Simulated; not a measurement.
# O4H2Cr2, PBE +U with spin-orbit coupling: a self-consistent calculation at fixed positions

Program: an electronic-structure code (development build), plane waves with its own PAW datasets. The cell matches entry 1534363 of the Crystallography Open Database, at 0.964 times its volume per atom.

## Input

Lengths are in Å, energies in eV and positions fractional. Keys for the starting density, mixing and convergence are left out.

```yaml
crystal:
  lattice:
    - [4.81405482, 0.0, 0.0]
    - [0.0, 4.27959891, 0.0]
    - [0.0, 0.0, 2.92715872]
  atoms:
    - { symbol: O, position: [0.616, 0.991, 0.0] }
    - { symbol: O, position: [0.116, 0.009, 0.5] }
    - { symbol: H, position: [0.492, 0.178, 0.0] }
    - { symbol: H, position: [0.992, 0.822, 0.5] }
    - { symbol: Cr, position: [0.0, 0.25, 0.0], spin: 3, spin_axis: [-0.50002, 0.86602, 0.0] }
    - { symbol: Cr, position: [0.5, 0.75, 0.5], spin: 3, spin_axis: [-0.49998, -0.86604, 0.0] }
    - { symbol: O, position: [0.306, 0.486, 0.0] }
    - { symbol: O, position: [0.806, 0.514, 0.5] }
kpoints:
  mp_grid: { grid: [4, 4, 6], shift: [0.0, 0.5, 0.5] }
magnetization:
  noncollinear: true
  spin_orbit: true
scf:
  occupations: { method: fermi_dirac }
hamiltonian:
  pseudopotentials: { kind: paw_fr }
  xc: pbe
  hubbard:
    projectors: all-electron-ortho-atomic
    sites: [{ species: Cr, l: d, u_eff: 1.25 }]
basis:
  ecutwfc: 420
```

## Result

- Free energy: -9057.3832 eV per cell, -1132.1729 eV per atom (its zero depends on the PAW datasets)
- Energy extrapolated to zero smearing: -9057.3832 eV per cell
- Valence electrons: 54
- k-points at the start of the run: 48
- Spin: spinor wavefunctions
- Total spin moment of the cell: about (0.0, 0.0, 0.0) μB

Electrons near each atom are the smooth valence density's integral over a sphere (radii in Å: O 0.95, H 0.66, Cr 1.40). The spheres may overlap, only waves up to 11 Å⁻¹ are summed, and the values aren't ionic charges. The spin moments are the program's own, under a smooth weight round each atom that overlaps its neighbours', so an atom can show some of a neighbour's spin and they needn't add up to the total.

| Atom | Electrons | Spin moment (x, y, z), μB |
|---|---|---|
| O 1 | 6.00 | 0.00, -0.31, 0.00 |
| O 2 | 6.00 | 0.00, 0.31, 0.00 |
| H 3 | 1.01 | 0.00, -0.03, 0.00 |
| H 4 | 1.01 | 0.00, 0.03, 0.00 |
| Cr 5 | 14.53 | -0.02, 2.45, 0.00 |
| Cr 6 | 14.53 | -0.02, -2.45, 0.00 |
| O 7 | 5.79 | 0.00, 0.09, 0.00 |
| O 8 | 5.79 | 0.00, -0.09, 0.00 |

Eigenvalues of the Hubbard occupation matrices (spin and orbital together):

- Cr 5 3d: 0.10 0.12 0.13 0.25 0.26 0.31 0.32 0.98 0.98 0.98
- Cr 6 3d: 0.10 0.12 0.13 0.25 0.26 0.31 0.32 0.98 0.98 0.98

Long-wave Fourier components of the smooth valence density, as the integral over the cell of the density times exp(-iG·r), in electrons:

| h k l | d, Å | Re | Im |
|---|---|---|---|
| 0 1 0 | 4.280 | 0.48 | 0.00 |
| 1 1 0 | 3.199 | -1.16 | -18.4 |
| 1 -1 0 | 3.199 | 1.16 | 18.4 |
| 1 0 1 | 2.501 | 6.96 | -2.22 |
| 1 0 -1 | 2.501 | 6.96 | -2.22 |
| 0 1 1 | 2.416 | 0.00 | -16.9 |
| 0 1 -1 | 2.416 | 0.00 | -16.9 |
| 2 0 0 | 2.407 | 11.8 | -2.58 |
| 1 1 1 | 2.159 | -3.08 | 10.7 |
| 1 1 -1 | 2.159 | -3.08 | 10.7 |
| 1 -1 1 | 2.159 | -3.08 | 10.7 |
| 1 -1 -1 | 2.159 | -3.08 | 10.7 |
| 0 2 0 | 2.140 | -1.50 | 0.00 |
| 2 1 0 | 2.098 | 6.03 | -10.6 |

This state isn't known to be the ground state.
